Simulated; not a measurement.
# Si2Y2O8, PBE: a self-consistent calculation at fixed positions

Program: an electronic-structure code (development build), plane waves with its own PAW datasets. The cell is a known structure type with other elements put in, then strained and with its atoms displaced. It was generated, and needn't be a real material.

## Input

Lengths are in Å, energies in eV and positions fractional. Keys for the starting density, mixing and convergence are left out.

```yaml
crystal:
  lattice:
    - [-3.500402, 3.452141, 3.125211]
    - [3.467031, -3.45414, 3.09052]
    - [3.503498, 3.457237, -3.127421]
  atoms:
    - { symbol: Si, position: [0.347168, 0.615869, 0.748038] }
    - { symbol: Si, position: [0.656717, 0.369585, 0.270574] }
    - { symbol: "Y", position: [0.914904, 0.116282, 0.773523] }
    - { symbol: "Y", position: [0.108585, 0.869173, 0.264283] }
    - { symbol: O, position: [0.297901, 0.202887, 0.059016] }
    - { symbol: O, position: [0.200711, 0.651928, 0.947708] }
    - { symbol: O, position: [0.652899, 0.211644, 0.490895] }
    - { symbol: O, position: [0.140131, 0.2442, 0.521165] }
    - { symbol: O, position: [0.748845, 0.807525, 0.894209] }
    - { symbol: O, position: [0.785432, 0.725071, 0.426546] }
    - { symbol: O, position: [0.358187, 0.788407, 0.536546] }
    - { symbol: O, position: [0.765902, 0.352966, 0.005584] }
kpoints:
  mp_grid: { grid: [4, 4, 4], shift: [0.5, 0.0, 0.0] }
magnetization:
  spin_polarized: false
scf:
  occupations: { method: fermi_dirac }
  lower_state_search: "off"
hamiltonian:
  pseudopotentials: { kind: paw }
  xc: pbe
basis:
  ecutwfc: 420
```

## Result

- Free energy: -13518.3722 eV per cell, -1126.5310 eV per atom (its zero depends on the PAW datasets)
- Energy extrapolated to zero smearing: -13518.2059 eV per cell
- Valence electrons: 78
- k-points at the start of the run: 32
- Spin: not polarised

Electrons near each atom are the smooth valence density's integral over a sphere (radii in Å: Si 1.40, Y 1.40, O 0.95). The spheres may overlap, only waves up to 11 Å⁻¹ are summed, and the values aren't ionic charges.

| Atom | Electrons |
|---|---|
| Si 1 | 5.32 |
| Si 2 | 5.51 |
| Y 3 | 9.30 |
| Y 4 | 9.11 |
| O 5 | 5.76 |
| O 6 | 5.75 |
| O 7 | 5.64 |
| O 8 | 5.75 |
| O 9 | 5.70 |
| O 10 | 5.77 |
| O 11 | 5.68 |
| O 12 | 5.62 |

Long-wave Fourier components of the smooth valence density, as its integral over the cell times exp(-iG·r), in electrons:

| h k l | d, Å | Re | Im |
|---|---|---|---|
| 0 0 1 | 4.909 | -0.92 | 2.17 |
| 1 -1 0 | 4.905 | 1.31 | -0.94 |
| 1 0 -1 | 4.664 | 7.58 | -1.19 |
| 0 1 -1 | 4.622 | -7.40 | -2.01 |
| 1 0 0 | 4.620 | 8.81 | 0.90 |
| 0 1 0 | 4.615 | 6.91 | 0.29 |
| 1 -1 -1 | 3.485 | 18.7 | -1.62 |
| 1 -1 1 | 3.455 | -18.7 | -3.12 |
| 1 1 -1 | 3.108 | -0.49 | 2.62 |
| 1 0 -2 | 2.794 | 2.51 | -4.90 |
| 2 -1 -1 | 2.792 | -4.24 | -1.73 |
| 0 1 -2 | 2.777 | 3.55 | -4.99 |
| 2 -1 0 | 2.775 | 8.26 | 4.58 |
| 0 1 1 | 2.772 | -1.89 | -0.41 |

This state isn't known to be the ground state.
